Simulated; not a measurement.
# TiS2Li, a composed functional: a self-consistent calculation at fixed positions

Program: an electronic-structure code (development build), plane waves with its own PAW datasets. The cell is strained, with displaced atoms. It was generated, and needn't be a real material.

## Input

Lengths are in Å, energies in eV and positions fractional. Keys for the starting density, mixing and convergence are left out.

```yaml
crystal:
  lattice:
    - [3.38683, 0.00318, 0.007762]
    - [-1.690662, 2.948192, -0.003366]
    - [0.012981, 0.000995, 5.748119]
  atoms:
    - { symbol: Ti, position: [0.976374, 0.023422, 0.984261] }
    - { symbol: S, position: [0.316078, 0.606624, 0.248] }
    - { symbol: S, position: [0.67129, 0.45693, 0.717113] }
    - { symbol: Li, position: [0.098245, 0.093108, 0.527714] }
kpoints:
  mp_grid: { grid: [6, 6, 3], shift: [0.0, 0.0, 0.0] }
magnetization:
  spin_polarized: false
scf:
  occupations: { method: tetrahedron }
  lower_state_search: "off"
hamiltonian:
  pseudopotentials: { kind: paw }
  xc: { exchange: r2scan, correlation: pbe }
basis:
  ecutwfc: 500
```

## Result

- Free energy: -4526.5448 eV per cell, -1131.6362 eV per atom (its zero depends on the PAW datasets)
- Valence electrons: 27
- k-points at the start of the run: 56
- Spin: not polarised

Electrons near each atom are the smooth valence density's integral over a sphere (radii in Å: Ti 1.40, S 1.32, Li 1.40). The spheres may overlap, only waves up to 11 Å⁻¹ are summed, and the values aren't ionic charges.

| Atom | Electrons |
|---|---|
| Ti 1 | 11.06 |
| S 2 | 5.55 |
| S 3 | 5.65 |
| Li 4 | 3.73 |

Long-wave Fourier components of the smooth valence density, as its integral over the cell times exp(-iG·r), in electrons:

| h k l | d, Å | Re | Im |
|---|---|---|---|
| 0 0 1 | 5.748 | 6.68 | 1.32 |
| 0 1 0 | 2.950 | 4.04 | -1.18 |
| 1 0 0 | 2.940 | 6.31 | -0.11 |
| 1 -1 0 | 2.935 | 8.65 | 1.99 |
| 0 0 2 | 2.874 | 3.72 | -0.37 |
| 0 1 1 | 2.625 | 7.31 | 0.73 |
| 0 1 -1 | 2.624 | 3.25 | -0.40 |
| 1 0 1 | 2.622 | 1.60 | 2.31 |
| 1 -1 1 | 2.618 | 8.09 | 4.28 |
| 1 0 -1 | 2.613 | 8.64 | 0.83 |
| 1 -1 -1 | 2.610 | 0.59 | 0.48 |
| 1 0 2 | 2.059 | 6.52 | 0.72 |
| 0 1 2 | 2.059 | 7.25 | -0.94 |
| 0 1 -2 | 2.058 | 7.75 | -2.74 |

This state isn't known to be the ground state.
